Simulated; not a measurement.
# TeAl2N3S6, r2SCAN: a self-consistent calculation at fixed positions

Program: an electronic-structure code (development build), plane waves with its own PAW datasets. The cell is a known structure type with other elements put in, then strained and with its atoms displaced. It was generated, and needn't be a real material.

## Input

Lengths are in Å, energies in eV and positions fractional. Keys for the starting density, mixing and convergence are left out.

```yaml
crystal:
  lattice:
    - [2.803733, 4.67337, 0.194126]
    - [-2.723798, 4.627219, 0.126932]
    - [0.097424, 0.268759, 7.940184]
  atoms:
    - { symbol: Te, position: [0.997905, 0.99639, 0.000339] }
    - { symbol: Al, position: [0.32485, 0.335202, 0.007519] }
    - { symbol: Al, position: [0.665315, 0.665231, 0.994665] }
    - { symbol: "N", position: [0.341706, 0.643878, 0.499905] }
    - { symbol: "N", position: [0.658818, 0.999893, 0.489539] }
    - { symbol: "N", position: [0.989723, 0.349747, 0.50165] }
    - { symbol: S, position: [0.663729, 0.670372, 0.318571] }
    - { symbol: S, position: [0.671755, 0.666356, 0.686921] }
    - { symbol: S, position: [0.338208, 0.326552, 0.31023] }
    - { symbol: S, position: [0.338151, 0.329279, 0.676831] }
    - { symbol: S, position: [0.990666, 0.012961, 0.323246] }
    - { symbol: S, position: [0.988219, 0.99986, 0.6763] }
kpoints:
  mp_grid: { grid: [4, 4, 3], shift: [0.0, 0.5, 0.5] }
magnetization:
  spin_polarized: false
scf:
  occupations: { method: fermi_dirac }
  lower_state_search: "off"
hamiltonian:
  pseudopotentials: { kind: paw }
  xc: r2scan
basis:
  ecutwfc: 500
```

## Result

- Free energy: -14647.8113 eV per cell, -1220.6509 eV per atom (its zero depends on the PAW datasets)
- Energy extrapolated to zero smearing: -14647.7067 eV per cell
- Valence electrons: 73
- k-points at the start of the run: 24
- Spin: not polarised

Electrons near each atom are the smooth valence density's integral over a sphere (radii in Å: Te 1.40, Al 1.40, N 1.02, S 1.32). The spheres may overlap, only waves up to 11 Å⁻¹ are summed, and the values aren't ionic charges.

| Atom | Electrons |
|---|---|
| Te 1 | 14.04 |
| Al 2 | 1.82 |
| Al 3 | 1.82 |
| N 4 | 4.33 |
| N 5 | 4.35 |
| N 6 | 4.32 |
| S 7 | 5.06 |
| S 8 | 5.10 |
| S 9 | 5.11 |
| S 10 | 5.06 |
| S 11 | 5.11 |
| S 12 | 5.08 |

Long-wave Fourier components of the smooth valence density, as its integral over the cell times exp(-iG·r), in electrons:

| h k l | d, Å | Re | Im |
|---|---|---|---|
| 0 0 1 | 7.925 | -8.16 | -0.42 |
| 1 0 0 | 4.781 | 10.5 | 1.11 |
| 0 1 0 | 4.716 | 10.4 | -0.23 |
| 1 1 0 | 4.642 | 10.4 | 1.01 |
| 1 0 1 | 4.198 | 10.5 | -0.01 |
| 1 1 1 | 4.130 | 10.6 | 0.04 |
| 0 1 1 | 4.079 | 10.3 | 0.17 |
| 0 1 -1 | 4.027 | 11.3 | 0.89 |
| 1 0 -1 | 3.997 | 10.7 | -0.67 |
| 0 0 2 | 3.962 | 10.5 | 0.08 |
| 1 1 -1 | 3.892 | 10.2 | -0.15 |
| 1 0 2 | 3.138 | 8.69 | -0.37 |
| 1 1 2 | 3.120 | 9.63 | 0.40 |
| 0 1 2 | 3.055 | 8.28 | 0.80 |

This state isn't known to be the ground state.
